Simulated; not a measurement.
# Sb3V2Cl8, a composed functional: a self-consistent calculation at fixed positions

Program: an electronic-structure code (development build), plane waves with its own PAW datasets. The cell is a known structure type with other elements put in, at an estimated volume. It was generated, and needn't be a real material.

## Input

Lengths are in Å, energies in eV and positions fractional. Keys for the starting density, mixing and convergence are left out.

```yaml
crystal:
  lattice:
    - [0.0, 6.785998, 0.0]
    - [6.04028, -3.392999, 0.0]
    - [-2.037338, 3.392999, -7.873542]
  atoms:
    - { symbol: Sb, position: [0.0, 0.0, 0.0] }
    - { symbol: Sb, position: [0.7997, 0.1992, 0.5998] }
    - { symbol: Sb, position: [0.2003, 0.8008, 0.4002] }
    - { symbol: V, position: [0.5926, 0.4032, 0.218] }
    - { symbol: V, position: [0.4074, 0.5968, 0.782] }
    - { symbol: Cl, position: [0.734, 0.761, 0.293] }
    - { symbol: Cl, position: [0.266, 0.239, 0.707] }
    - { symbol: Cl, position: [0.674, 0.306, 0.958] }
    - { symbol: Cl, position: [0.326, 0.694, 0.042] }
    - { symbol: Cl, position: [0.7867, 0.7296, 0.6942] }
    - { symbol: Cl, position: [0.7513, 0.2704, 0.3058] }
    - { symbol: Cl, position: [0.2133, 0.2704, 0.3058] }
    - { symbol: Cl, position: [0.2487, 0.7296, 0.6942] }
kpoints:
  mp_grid: { grid: [3, 3, 3], shift: [0.0, 0.0, 0.5] }
magnetization:
  spin_polarized: false
scf:
  occupations: { method: fermi_dirac, width: 0.0234 }
  lower_state_search: "off"
hamiltonian:
  pseudopotentials: { kind: paw }
  xc: { exchange: r2scan, correlation: pbe }
basis:
  ecutwfc: 500
```

## Result

- Free energy: -34001.5041 eV per cell, -2615.5003 eV per atom (its zero depends on the PAW datasets)
- Energy extrapolated to zero smearing: -34001.4877 eV per cell
- Valence electrons: 127
- k-points at the start of the run: 10
- Spin: not polarised

Electrons near each atom are the smooth valence density's integral over a sphere (radii in Å: Sb 1.40, V 1.40, Cl 1.28). The spheres may overlap, only waves up to 11 Å⁻¹ are summed, and the values aren't ionic charges.

| Atom | Electrons |
|---|---|
| Sb 1 | 12.78 |
| Sb 2 | 12.79 |
| Sb 3 | 12.79 |
| V 4 | 12.91 |
| V 5 | 12.91 |
| Cl 6 | 6.33 |
| Cl 7 | 6.33 |
| Cl 8 | 6.38 |
| Cl 9 | 6.38 |
| Cl 10 | 6.29 |
| Cl 11 | 6.29 |
| Cl 12 | 6.29 |
| Cl 13 | 6.29 |

Long-wave Fourier components of the smooth valence density, as its integral over the cell times exp(-iG·r), in electrons:

| h k l | d, Å | Re | Im |
|---|---|---|---|
| 0 0 1 | 7.873 | -3.50 | 0.00 |
| 0 1 0 | 5.848 | -4.08 | 0.00 |
| 1 0 0 | 5.741 | -2.16 | 0.00 |
| 1 -1 1 | 5.741 | -2.16 | 0.00 |
| 0 1 -1 | 5.384 | 5.44 | 0.00 |
| 1 0 1 | 5.287 | 3.47 | 0.00 |
| 1 -1 0 | 5.287 | 3.47 | 0.00 |
| 0 1 1 | 4.216 | -5.75 | 0.00 |
| 1 0 -1 | 4.183 | -8.40 | 0.00 |
| 1 -1 2 | 4.183 | -8.40 | 0.00 |
| 0 0 2 | 3.937 | -14.5 | 0.00 |
| 0 1 -2 | 3.727 | 37.1 | 0.00 |
| 1 0 2 | 3.689 | 36.5 | 0.00 |
| 1 -1 -1 | 3.689 | 36.5 | 0.00 |

This state isn't known to be the ground state.
